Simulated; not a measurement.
# SmGe, revPBE: a self-consistent calculation at fixed positions

Program: an electronic-structure code (development build), plane waves with its own PAW datasets. The cell is a known structure type with other elements put in, at an estimated volume. It was generated, and needn't be a real material.

## Input

Lengths are in Å, energies in eV and positions fractional. Keys for the starting density, mixing and convergence are left out.

```yaml
crystal:
  lattice:
    - [0.0, 2.9823513, 2.9823513]
    - [2.9823513, 0.0, 2.9823513]
    - [2.9823513, 2.9823513, 0.0]
  atoms:
    - { symbol: Sm, position: [0.5, 0.5, 0.5] }
    - { symbol: Ge, position: [0.0, 0.0, 0.0] }
kpoints:
  mp_grid: { grid: [5, 5, 5], shift: [0.0, 0.0, 0.0] }
magnetization:
  spin_polarized: false
scf:
  occupations: { method: gaussian, width: 0.0226 }
  lower_state_search: "off"
hamiltonian:
  pseudopotentials: { kind: paw }
  xc: revpbe
basis:
  ecutwfc: 420
```

## Result

- Free energy: -12547.1625 eV per cell, -6273.5812 eV per atom (its zero depends on the PAW datasets)
- Energy extrapolated to zero smearing: -12547.1515 eV per cell
- Valence electrons: 30
- k-points at the start of the run: 10
- Spin: not polarised

Electrons near each atom are the smooth valence density's integral over a sphere (radii in Å: Sm 1.40, Ge 1.40). The spheres may overlap, only waves up to 11 Å⁻¹ are summed, and the values aren't ionic charges.

| Atom | Electrons |
|---|---|
| Sm 1 | 13.66 |
| Ge 2 | 13.03 |

Long-wave Fourier components of the smooth valence density, as the integral over the cell of the density times exp(-iG·r), in electrons:

| h k l | d, Å | Re | Im |
|---|---|---|---|
| 0 0 1 | 3.444 | 0.70 | 0.00 |
| 0 1 0 | 3.444 | 0.70 | 0.00 |
| 1 0 0 | 3.444 | 0.70 | 0.00 |
| 1 1 1 | 3.444 | 0.70 | 0.00 |
| 0 1 1 | 2.982 | 18.2 | 0.00 |
| 1 0 1 | 2.982 | 18.2 | 0.00 |
| 1 1 0 | 2.982 | 18.2 | 0.00 |
| 1 2 1 | 2.109 | 13.1 | 0.00 |
| 2 1 1 | 2.109 | 13.1 | 0.00 |
| 0 1 -1 | 2.109 | 13.1 | 0.00 |
| 1 0 -1 | 2.109 | 13.1 | 0.00 |
| 1 1 2 | 2.109 | 13.1 | 0.00 |
| 1 -1 0 | 2.109 | 13.1 | 0.00 |
| 0 1 2 | 1.798 | 2.47 | 0.00 |

A later search on this cell and these settings reached a state 77 meV per atom lower, so the state above isn't the ground state. Spin polarisation was switched off, and a magnetic state may lie much lower.
